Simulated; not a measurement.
# Ru2S8C2, PBE: a self-consistent calculation at fixed positions

Program: an electronic-structure code (development build), plane waves with its own PAW datasets. The cell is a known structure type with other elements put in, at an estimated volume. It was generated, and needn't be a real material.

## Input

Lengths are in Å, energies in eV and positions fractional. Keys for the starting density, mixing and convergence are left out.

```yaml
crystal:
  lattice:
    - [5.230995, 3.490538, 0.0]
    - [5.230995, -3.490538, 0.0]
    - [0.193851, 0.0, -5.905814]
  atoms:
    - { symbol: Ru, position: [0.5095, 0.4905, 0.0] }
    - { symbol: S, position: [0.8878, 0.3728, 0.8548] }
    - { symbol: S, position: [0.6272, 0.1122, 0.1452] }
    - { symbol: S, position: [0.3656, 0.8468, 0.8066] }
    - { symbol: S, position: [0.1532, 0.6344, 0.1934] }
    - { symbol: S, position: [0.6595, 0.6099, 0.3007] }
    - { symbol: S, position: [0.3901, 0.3405, 0.6993] }
    - { symbol: Ru, position: [0.0, 0.0, 0.0] }
    - { symbol: C, position: [0.5559, 0.0383, 0.8345] }
    - { symbol: C, position: [0.9617, 0.4441, 0.1655] }
    - { symbol: S, position: [0.1251, 0.1419, 0.2993] }
    - { symbol: S, position: [0.8581, 0.8749, 0.7007] }
kpoints:
  mp_grid: { grid: [3, 3, 3], shift: [0.0, 0.0, 0.0] }
magnetization:
  spin_polarized: false
scf:
  occupations: { method: tetrahedron }
  lower_state_search: "off"
hamiltonian:
  pseudopotentials: { kind: paw }
  xc: pbe
basis:
  ecutwfc: 420
```

## Result

- Free energy: -19472.4716 eV per cell, -1622.7060 eV per atom (its zero depends on the PAW datasets)
- Valence electrons: 88
- k-points at the start of the run: 10
- Spin: not polarised

Electrons near each atom are the smooth valence density's integral over a sphere (radii in Å: Ru 1.40, S 1.32, C 1.06). The spheres may overlap, only waves up to 11 Å⁻¹ are summed, and the values aren't ionic charges.

| Atom | Electrons |
|---|---|
| Ru 1 | 15.57 |
| S 2 | 5.42 |
| S 3 | 5.42 |
| S 4 | 5.42 |
| S 5 | 5.42 |
| S 6 | 5.33 |
| S 7 | 5.33 |
| Ru 8 | 15.58 |
| C 9 | 3.68 |
| C 10 | 3.68 |
| S 11 | 5.35 |
| S 12 | 5.35 |

Long-wave Fourier components of the smooth valence density, as its integral over the cell times exp(-iG·r), in electrons:

| h k l | d, Å | Re | Im |
|---|---|---|---|
| 0 0 1 | 5.906 | 34.3 | 0.00 |
| 0 1 0 | 5.806 | 0.12 | -3.11 |
| 1 0 0 | 5.806 | 0.12 | 3.11 |
| 1 1 0 | 5.228 | 20.7 | 0.00 |
| 0 1 1 | 4.178 | -0.24 | 3.58 |
| 1 0 1 | 4.178 | -0.24 | -3.58 |
| 0 1 -1 | 4.103 | 0.45 | -8.13 |
| 1 0 -1 | 4.103 | 0.45 | 8.13 |
| 1 1 1 | 3.980 | 18.0 | 0.00 |
| 1 1 -1 | 3.852 | 25.6 | 0.00 |
| 1 -1 0 | 3.490 | 16.5 | -0.67 |
| 1 2 0 | 3.118 | -0.21 | 5.68 |
| 2 1 0 | 3.118 | -0.21 | -5.68 |
| 1 -1 1 | 3.005 | 8.96 | -0.05 |

This state isn't known to be the ground state.
